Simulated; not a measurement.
# Cr2Br2O2, PBEsol: a self-consistent calculation at fixed positions

Program: an electronic-structure code (development build), plane waves with its own PAW datasets. The cell is a known structure type with other elements put in, at an estimated volume. It was generated, and needn't be a real material.

## Input

Lengths are in Å, energies in eV and positions fractional. Keys for the starting density, mixing and convergence are left out.

```yaml
crystal:
  lattice:
    - [3.92144, 0.0, 0.0]
    - [0.0, 3.423479, 0.0]
    - [0.0, 0.0, 8.205975]
  atoms:
    - { symbol: Cr, position: [0.0, 0.5, 0.1148], spin: 3, spin_axis: [1.0, 0.0, 0.0] }
    - { symbol: Cr, position: [0.5, 0.0, 0.8852], spin: 3, spin_axis: [-0.5, 0.86602, 0.0] }
    - { symbol: Br, position: [0.0, 0.0, 0.3279] }
    - { symbol: Br, position: [0.5, 0.5, 0.6721] }
    - { symbol: O, position: [0.0, 0.0, 0.9542] }
    - { symbol: O, position: [0.5, 0.5, 0.0458] }
kpoints:
  mp_grid: { grid: [5, 5, 3], shift: [0.5, 0.0, 0.5] }
magnetization:
  noncollinear: true
  spin_orbit: false
scf:
  occupations: { method: fermi_dirac }
hamiltonian:
  pseudopotentials: { kind: paw }
  xc: pbesol
basis:
  ecutwfc: 420
```

## Result

- Free energy: -13295.6675 eV per cell, -2215.9446 eV per atom (its zero depends on the PAW datasets)
- Energy extrapolated to zero smearing: -13295.6605 eV per cell
- Valence electrons: 54
- k-points at the start of the run: 18
- Spin: spinor wavefunctions
- Total spin moment of the cell: about (3.0, 5.2, 0.0) μB

Electrons near each atom are the smooth valence density's integral over a sphere (radii in Å: Cr 1.40, Br 1.40, O 0.95). The spheres may overlap, only waves up to 11 Å⁻¹ are summed, and the values aren't ionic charges. The spin moments are the program's own, under a smooth weight round each atom that overlaps its neighbours', so an atom can show some of a neighbour's spin and they needn't add up to the total.

| Atom | Electrons | Spin moment (x, y, z), μB |
|---|---|---|
| Cr 1 | 13.43 | 1.34, 2.31, 0.00 |
| Cr 2 | 13.43 | 1.33, 2.31, 0.00 |
| Br 3 | 6.13 | 0.01, 0.02, 0.00 |
| Br 4 | 6.13 | 0.01, 0.02, 0.00 |
| O 5 | 5.62 | 0.15, 0.25, 0.00 |
| O 6 | 5.62 | 0.15, 0.25, 0.00 |

Long-wave Fourier components of the smooth valence density, as its integral over the cell times exp(-iG·r), in electrons:

| h k l | d, Å | Re | Im |
|---|---|---|---|
| 0 0 1 | 8.206 | 24.8 | 0.00 |
| 0 0 2 | 4.103 | 6.45 | 0.00 |
| 1 0 1 | 3.538 | 0.00 | -17.1 |
| 1 0 -1 | 3.538 | 0.00 | 17.1 |
| 0 1 1 | 3.159 | 0.00 | 9.69 |
| 0 1 -1 | 3.159 | 0.00 | -9.69 |
| 1 0 2 | 2.835 | 0.00 | -8.99 |
| 1 0 -2 | 2.835 | 0.00 | 8.99 |
| 0 0 3 | 2.735 | 0.31 | 0.00 |
| 0 1 2 | 2.629 | 0.00 | 24.8 |
| 0 1 -2 | 2.629 | 0.00 | -24.8 |
| 1 1 0 | 2.579 | -4.71 | 0.00 |
| 1 -1 0 | 2.579 | -4.71 | 0.00 |
| 1 1 1 | 2.460 | -6.44 | 0.00 |

This state isn't known to be the ground state.
